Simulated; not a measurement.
# SiCaO4Li2, r2SCAN: a self-consistent calculation at fixed positions

Program: an electronic-structure code (development build), plane waves with its own PAW datasets. The cell matches entry 1529968 of the Crystallography Open Database, at 0.985 times its volume per atom.

## Input

Lengths are in Å, energies in eV and positions fractional. Keys for the starting density, mixing and convergence are left out.

```yaml
crystal:
  lattice:
    - [-2.510401, 2.510401, 3.226167]
    - [2.510401, -2.510401, 3.226167]
    - [2.510401, 2.510401, -3.226167]
  atoms:
    - { symbol: Si, position: [0.0, 0.0, 0.0] }
    - { symbol: Ca, position: [0.5, 0.5, 0.0] }
    - { symbol: O, position: [0.331, 0.331, 0.378] }
    - { symbol: O, position: [0.669, 0.047, 0.0] }
    - { symbol: O, position: [0.953, 0.953, 0.622] }
    - { symbol: O, position: [0.047, 0.669, 0.0] }
    - { symbol: Li, position: [0.75, 0.25, 0.5] }
    - { symbol: Li, position: [0.25, 0.75, 0.5] }
kpoints:
  mp_grid: { grid: [5, 5, 5], shift: [0.0, 0.0, 0.0] }
magnetization:
  spin_polarized: false
scf:
  occupations: { method: fermi_dirac, width: 0.0411 }
  lower_state_search: "off"
hamiltonian:
  pseudopotentials: { kind: paw }
  xc: r2scan
basis:
  ecutwfc: 500
```

## Result

- Free energy: -5158.2017 eV per cell, -644.7752 eV per atom (its zero depends on the PAW datasets)
- Energy extrapolated to zero smearing: -5158.2017 eV per cell
- Valence electrons: 44
- k-points at the start of the run: 18
- Spin: not polarised

Electrons near each atom are the smooth valence density's integral over a sphere (radii in Å: Si 1.40, Ca 1.40, O 0.95, Li 1.40). The spheres may overlap, only waves up to 11 Å⁻¹ are summed, and the values aren't ionic charges.

| Atom | Electrons |
|---|---|
| Si 1 | 7.43 |
| Ca 2 | 8.49 |
| O 3 | 5.89 |
| O 4 | 5.89 |
| O 5 | 5.89 |
| O 6 | 5.89 |
| Li 7 | 3.79 |
| Li 8 | 3.79 |

Long-wave Fourier components of the smooth valence density, as its integral over the cell times exp(-iG·r), in electrons:

| h k l | d, Å | Re | Im |
|---|---|---|---|
| 0 1 0 | 3.962 | -0.21 | 0.00 |
| 0 1 -1 | 3.962 | -0.21 | 0.00 |
| 1 0 0 | 3.962 | -0.21 | 0.00 |
| 1 0 -1 | 3.962 | -0.21 | 0.00 |
| 0 0 1 | 3.550 | 6.48 | 0.00 |
| 1 -1 0 | 3.550 | 6.48 | 0.00 |
| 1 1 -1 | 3.226 | -0.98 | 0.00 |
| 1 -1 1 | 2.510 | -2.88 | 0.00 |
| 1 -1 -1 | 2.510 | -2.88 | 0.00 |
| 0 2 -1 | 2.388 | 7.83 | -12.9 |
| 1 1 0 | 2.388 | 7.83 | 12.9 |
| 1 1 -2 | 2.388 | 7.83 | 12.9 |
| 2 0 -1 | 2.388 | 7.83 | -12.9 |
| 0 1 1 | 2.121 | -6.02 | 6.71 |

This state isn't known to be the ground state.
